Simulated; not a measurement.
# MgSbF6, ωPBEh: a self-consistent calculation at fixed positions

Program: an electronic-structure code (development build), plane waves with its own PAW datasets. The cell is a known structure type with other elements put in, then strained and with its atoms displaced. It was generated, and needn't be a real material.

## Input

Lengths are in Å, energies in eV and positions fractional. Keys for the starting density, mixing and convergence are left out.

```yaml
crystal:
  lattice:
    - [2.763236, 4.561244, 0.012858]
    - [-2.57427, 4.452145, 0.041181]
    - [-2.662363, 1.475332, 4.729055]
  atoms:
    - { symbol: Mg, position: [0.981345, 0.999583, 0.983761] }
    - { symbol: Sb, position: [0.487004, 0.008972, 0.490455] }
    - { symbol: F, position: [0.237941, 0.863591, 0.770429] }
    - { symbol: F, position: [0.908455, 0.522028, 0.749597] }
    - { symbol: F, position: [0.608208, 0.140863, 0.762849] }
    - { symbol: F, position: [0.763115, 0.132051, 0.23529] }
    - { symbol: F, position: [0.094892, 0.54846, 0.224597] }
    - { symbol: F, position: [0.3834, 0.851324, 0.228424] }
kpoints:
  mp_grid: { grid: [2, 3, 2], shift: [0, 0, 0] }
magnetization:
  spin_polarized: false
scf:
  occupations: { method: fermi_dirac }
hamiltonian:
  pseudopotentials: { kind: paw }
  xc: wpbeh
basis:
  ecutwfc: 420
```

## Result

The hybrid ran on the mesh above. Its free energy and density were then corrected to a 4×5×4 mesh, by adding the change that a PBE run showed between the two meshes.

- Free energy: -13264.5471 eV per cell, -1658.0684 eV per atom (its zero depends on the PAW datasets)
- Valence electrons: 67
- k-points at the start of the run: 8
- Spin: not polarised

Electrons near each atom are the smooth valence density's integral over a sphere (radii in Å: Mg 1.40, Sb 1.40, F 0.96). The spheres may overlap, only waves up to 11 Å⁻¹ are summed, and the values aren't ionic charges.

| Atom | Electrons |
|---|---|
| Mg 1 | 10.08 |
| Sb 2 | 12.74 |
| F 3 | 6.73 |
| F 4 | 6.70 |
| F 5 | 6.73 |
| F 6 | 6.72 |
| F 7 | 6.76 |
| F 8 | 6.70 |

Long-wave Fourier components of the smooth valence density, as its integral over the cell times exp(-iG·r), in electrons:

| h k l | d, Å | Re | Im |
|---|---|---|---|
| 0 0 1 | 4.705 | 0.78 | 0.22 |
| 1 0 0 | 4.434 | -0.93 | -0.32 |
| 0 1 1 | 4.314 | -0.49 | 1.40 |
| 1 1 0 | 4.275 | -1.81 | 3.12 |
| 1 0 -1 | 3.904 | 20.3 | -0.52 |
| 1 1 1 | 3.818 | 20.6 | 0.54 |
| 0 1 0 | 3.773 | 21.4 | 2.46 |
| 1 0 1 | 2.812 | 12.6 | 1.65 |
| 0 1 2 | 2.800 | 12.3 | 1.17 |
| 1 1 -1 | 2.761 | 13.2 | 2.14 |
| 1 -1 -1 | 2.667 | -2.25 | 0.01 |
| 2 1 0 | 2.664 | -1.18 | 2.63 |
| 1 2 1 | 2.571 | 2.65 | 3.50 |
| 1 0 -2 | 2.420 | -2.20 | 0.62 |

This state isn't known to be the ground state.
